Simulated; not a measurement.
# S5Tl6B2, PBE: a self-consistent calculation at fixed positions

Program: an electronic-structure code (development build), plane waves with its own PAW datasets. The cell is a crystal's, with a point defect. It was generated, and needn't be a real material.

## Input

Lengths are in Å, energies in eV and positions fractional. Keys for the starting density, mixing and convergence are left out.

```yaml
crystal:
  lattice:
    - [5.651355, 0.052766, 0.011754]
    - [0.094007, 9.939648, 0.055942]
    - [-0.967837, 0.029028, 6.804456]
  atoms:
    - { symbol: S, position: [0.689488, 0.24949, 0.469033] }
    - { symbol: S, position: [0.31728, 0.747264, 0.55823] }
    - { symbol: Tl, position: [0.747903, 0.564982, 0.371712] }
    - { symbol: Tl, position: [0.269193, 0.048996, 0.666489] }
    - { symbol: Tl, position: [0.261472, 0.452027, 0.673078] }
    - { symbol: Tl, position: [0.714497, 0.952402, 0.333731] }
    - { symbol: B, position: [0.383748, 0.2087, 0.287939] }
    - { symbol: B, position: [0.615465, 0.766532, 0.774767] }
    - { symbol: S, position: [0.227593, 0.103321, 0.16561] }
    - { symbol: S, position: [0.738794, 0.927763, 0.780833] }
    - { symbol: S, position: [0.275543, 0.409444, 0.186553] }
    - { symbol: Tl, position: [0.828248, 0.246632, 0.969748] }
    - { symbol: Tl, position: [0.163467, 0.761205, 0.005343] }
kpoints:
  mp_grid: { grid: [3, 2, 3], shift: [0.0, 0.5, 0.5] }
magnetization:
  spin_polarized: false
scf:
  occupations: { method: fermi_dirac }
  lower_state_search: "off"
hamiltonian:
  pseudopotentials: { kind: paw }
  xc: pbe
total_charge: 2
basis:
  ecutwfc: 420
```

## Result

- Free energy: -73497.8588 eV per cell, -5653.6814 eV per atom (its zero depends on the PAW datasets)
- Energy extrapolated to zero smearing: -73497.7755 eV per cell
- Valence electrons: 112
- k-points at the start of the run: 9
- Spin: not polarised

Electrons near each atom are the smooth valence density's integral over a sphere (radii in Å: S 1.32, Tl 1.40, B 1.15). The spheres may overlap, only waves up to 11 Å⁻¹ are summed, and the values aren't ionic charges.

| Atom | Electrons |
|---|---|
| S 1 | 5.13 |
| S 2 | 5.09 |
| Tl 3 | 11.07 |
| Tl 4 | 11.10 |
| Tl 5 | 11.07 |
| Tl 6 | 11.10 |
| B 7 | 3.20 |
| B 8 | 2.61 |
| S 9 | 5.68 |
| S 10 | 5.39 |
| S 11 | 5.07 |
| Tl 12 | 11.10 |
| Tl 13 | 11.07 |

Long-wave Fourier components of the smooth valence density, as its integral over the cell times exp(-iG·r), in electrons:

| h k l | d, Å | Re | Im |
|---|---|---|---|
| 0 1 0 | 9.938 | 7.15 | -2.87 |
| 0 0 1 | 6.806 | -6.54 | 0.17 |
| 0 1 1 | 5.645 | 2.85 | 0.15 |
| 1 0 0 | 5.596 | -1.74 | -4.60 |
| 0 1 -1 | 5.586 | 3.81 | -4.65 |
| 0 2 0 | 4.969 | 4.46 | 1.78 |
| 1 1 0 | 4.919 | 1.25 | 3.89 |
| 1 -1 0 | 4.835 | -4.62 | 3.90 |
| 1 0 -1 | 4.651 | -2.93 | -5.22 |
| 1 1 -1 | 4.227 | 13.7 | -2.74 |
| 1 -1 -1 | 4.198 | -4.63 | 5.69 |
| 1 0 1 | 4.055 | 30.2 | -3.89 |
| 0 2 1 | 4.035 | -27.7 | 3.28 |
| 0 2 -1 | 3.992 | -18.8 | 4.01 |

This state isn't known to be the ground state.
